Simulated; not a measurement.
# Cu4Pb2O4, PBE +U: a self-consistent calculation at fixed positions

Program: an electronic-structure code (development build), plane waves with its own PAW datasets. The cell matches entry 1535315 of the Crystallography Open Database, at 0.979 times its volume per atom.

## Input

Lengths are in Å, energies in eV and positions fractional. Keys for the starting density, mixing and convergence are left out.

```yaml
crystal:
  lattice:
    - [4.08153797, 4.11474623, 0.0]
    - [4.08153797, -4.11474623, 0.0]
    - [4.04346512, 0.0, -4.39399341]
  atoms:
    - { symbol: Cu, position: [0.0, 0.0, 0.0] }
    - { symbol: Cu, position: [0.0, 0.0, 0.5] }
    - { symbol: Pb, position: [0.3725, 0.6275, 0.75] }
    - { symbol: Pb, position: [0.6275, 0.3725, 0.25] }
    - { symbol: O, position: [0.3541, 0.9875, 0.7899] }
    - { symbol: O, position: [0.0125, 0.6459, 0.7101] }
    - { symbol: O, position: [0.6459, 0.0125, 0.2101] }
    - { symbol: O, position: [0.9875, 0.3541, 0.2899] }
    - { symbol: Cu, position: [0.5, 0.0, 0.0] }
    - { symbol: Cu, position: [0.0, 0.5, 0.5] }
kpoints:
  mp_grid: { grid: [4, 4, 4], shift: [0.5, 0.5, 0.5] }
magnetization:
  spin_polarized: true
scf:
  occupations: { method: fermi_dirac }
hamiltonian:
  pseudopotentials: { kind: paw }
  xc: pbe
  hubbard:
    projectors: all-electron-ortho-atomic
    sites: [{ species: Cu, l: d, u: 5.37, j: 0.72 }]
basis:
  ecutwfc: 420
```

## Result

- Free energy: -52577.4364 eV per cell, -5257.7436 eV per atom (its zero depends on the PAW datasets)
- Energy extrapolated to zero smearing: -52577.4364 eV per cell
- Valence electrons: 128
- k-points at the start of the run: 20
- Spin: collinear, with every site's spin moment under 0.01 μB

Electrons near each atom are the smooth valence density's integral over a sphere (radii in Å: Cu 1.40, Pb 1.40, O 0.95). The spheres may overlap, only waves up to 11 Å⁻¹ are summed, and the values aren't ionic charges.

| Atom | Electrons |
|---|---|
| Cu 1 | 19.02 |
| Cu 2 | 19.02 |
| Pb 3 | 12.00 |
| Pb 4 | 12.00 |
| O 5 | 5.71 |
| O 6 | 5.71 |
| O 7 | 5.71 |
| O 8 | 5.71 |
| Cu 9 | 19.06 |
| Cu 10 | 19.06 |

Long-wave Fourier components of the smooth valence density, as the integral over the cell of the density times exp(-iG·r), in electrons:

| h k l | d, Å | Re | Im |
|---|---|---|---|
| 0 1 0 | 4.852 | 23.3 | 0.00 |
| 1 0 0 | 4.852 | 23.3 | 0.00 |
| 0 1 1 | 4.824 | 13.9 | 0.00 |
| 1 0 1 | 4.824 | -13.9 | 0.00 |
| 1 -1 0 | 4.115 | -14.3 | 0.00 |
| 1 -1 1 | 3.003 | -2.10 | 0.00 |
| 1 -1 -1 | 3.003 | 2.10 | 0.00 |
| 1 1 0 | 3.003 | 5.28 | 0.00 |
| 1 1 2 | 2.978 | 0.65 | 0.00 |
| 0 2 1 | 2.898 | 23.9 | 0.00 |
| 2 0 1 | 2.898 | -23.9 | 0.00 |
| 0 1 -1 | 2.621 | 46.4 | 0.00 |
| 1 0 -1 | 2.621 | -46.4 | 0.00 |
| 0 1 2 | 2.608 | 36.1 | 0.00 |

This state isn't known to be the ground state.
